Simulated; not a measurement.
# Nb, revPBE0: a self-consistent calculation at fixed positions

Program: an electronic-structure code (development build), plane waves with its own PAW datasets. The system is an isolated atom, molecule or cluster in a periodic box.

## Input

Lengths are in Å, energies in eV and positions fractional. Keys for the starting density, mixing and convergence are left out.

```yaml
crystal:
  lattice:
    - [8.146659, 0.0, 0.0]
    - [0.0, 8.146659, 0.0]
    - [0.0, 0.0, 8.146659]
  atoms:
    - { symbol: Nb, position: [0.5, 0.5, 0.5], spin: 5.0 }
kpoints:
  mp_grid: { grid: [1, 1, 1], shift: [0, 0, 0] }
magnetization:
  spin_polarized: true
scf:
  occupations: { method: fermi_dirac }
hamiltonian:
  pseudopotentials: { kind: paw }
  xc: revpbe0
basis:
  ecutwfc: 420
```

## Result

- Free energy: -4551.8959 eV per cell, -4551.8959 eV per atom (its zero depends on the PAW datasets)
- Energy extrapolated to zero smearing: -4551.8959 eV per cell
- Valence electrons: 13
- k-points at the start of the run: 1
- Spin: collinear
- Total spin moment of the cell: about 5.0 μB

Electrons near each atom are the smooth valence density's integral over a sphere (radii in Å: Nb 1.40). The spheres may overlap, only waves up to 11 Å⁻¹ are summed, and the values aren't ionic charges. The spin moments are the program's own, from other spheres that don't overlap.

| Atom | Electrons | Spin moment, μB |
|---|---|---|
| Nb 1 | 11.11 | 4.95 |

Long-wave Fourier components of the smooth valence density, as its integral over the cell times exp(-iG·r), in electrons:

| h k l | d, Å | Re | Im |
|---|---|---|---|
| 0 0 1 | 8.147 | -11.7 | 0.00 |
| 0 1 0 | 8.147 | -11.7 | 0.00 |
| 1 0 0 | 8.147 | -11.7 | 0.00 |
| 0 1 1 | 5.761 | 10.6 | 0.00 |
| 0 1 -1 | 5.761 | 10.5 | 0.00 |
| 1 0 1 | 5.761 | 10.6 | 0.00 |
| 1 0 -1 | 5.761 | 10.5 | 0.00 |
| 1 1 0 | 5.761 | 10.6 | 0.00 |
| 1 -1 0 | 5.761 | 10.5 | 0.00 |
| 1 1 1 | 4.704 | -9.82 | 0.00 |
| 1 1 -1 | 4.704 | -9.62 | 0.00 |
| 1 -1 1 | 4.704 | -9.62 | 0.00 |
| 1 -1 -1 | 4.704 | -9.62 | 0.00 |
| 0 0 2 | 4.073 | 8.94 | 0.00 |

This state isn't known to be the ground state.
